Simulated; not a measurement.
# Pb2Ti2O6, r2SCAN: a self-consistent calculation at fixed positions

Program: an electronic-structure code (development build), plane waves with its own PAW datasets. The cell matches entry 9011190 of the Crystallography Open Database, at 1.043 times its volume per atom.

## Input

Lengths are in Å, energies in eV and positions fractional. Keys for the starting density, mixing and convergence are left out.

```yaml
crystal:
  lattice:
    - [3.9495996, 3.9495996, 0.0]
    - [3.9495996, -3.9495996, 0.0]
    - [0.0, 0.0, 4.22946853]
  atoms:
    - { symbol: Pb, position: [0.0, 0.0, 0.0] }
    - { symbol: Pb, position: [0.5, 0.5, 0.0] }
    - { symbol: Ti, position: [0.0, 0.5, 0.54] }
    - { symbol: Ti, position: [0.5, 0.0, 0.54] }
    - { symbol: O, position: [0.0, 0.5, 0.118] }
    - { symbol: O, position: [0.5, 0.0, 0.118] }
    - { symbol: O, position: [0.25, 0.25, 0.621] }
    - { symbol: O, position: [0.75, 0.75, 0.621] }
    - { symbol: O, position: [0.25, 0.75, 0.621] }
    - { symbol: O, position: [0.75, 0.25, 0.621] }
kpoints:
  mp_grid: { grid: [3, 3, 4], shift: [0.0, 0.0, 0.5] }
magnetization:
  spin_polarized: true
scf:
  occupations: { method: fermi_dirac }
hamiltonian:
  pseudopotentials: { kind: paw }
  xc: r2scan
basis:
  ecutwfc: 500
```

## Result

- Free energy: -32271.7006 eV per cell, -3227.1701 eV per atom (its zero depends on the PAW datasets)
- Energy extrapolated to zero smearing: -32271.7006 eV per cell
- Valence electrons: 88
- k-points at the start of the run: 6
- Spin: collinear, with every site's spin moment under 0.01 μB

Electrons near each atom are the smooth valence density's integral over a sphere (radii in Å: Pb 1.40, Ti 1.40, O 0.95). The spheres may overlap, only waves up to 11 Å⁻¹ are summed, and the values aren't ionic charges.

| Atom | Electrons |
|---|---|
| Pb 1 | 11.79 |
| Pb 2 | 11.79 |
| Ti 3 | 11.78 |
| Ti 4 | 11.78 |
| O 5 | 5.70 |
| O 6 | 5.70 |
| O 7 | 5.72 |
| O 8 | 5.72 |
| O 9 | 5.72 |
| O 10 | 5.72 |

Long-wave Fourier components of the smooth valence density, as its integral over the cell times exp(-iG·r), in electrons:

| h k l | d, Å | Re | Im |
|---|---|---|---|
| 0 0 1 | 4.229 | -5.15 | 11.7 |
| 1 1 0 | 3.950 | -8.64 | 0.00 |
| 1 -1 0 | 3.950 | -8.64 | 0.00 |
| 1 1 1 | 2.887 | 21.3 | 2.49 |
| 1 1 -1 | 2.887 | 21.3 | -2.49 |
| 1 -1 1 | 2.887 | 21.3 | 2.49 |
| 1 -1 -1 | 2.887 | 21.3 | -2.49 |
| 0 2 0 | 2.793 | 18.6 | 0.00 |
| 2 0 0 | 2.793 | 18.6 | 0.00 |
| 0 2 1 | 2.330 | 16.0 | -12.4 |
| 0 2 -1 | 2.330 | 16.0 | 12.4 |
| 2 0 1 | 2.330 | 16.0 | -12.4 |
| 2 0 -1 | 2.330 | 16.0 | 12.4 |
| 0 0 2 | 2.115 | 19.6 | -24.6 |

This state isn't known to be the ground state.
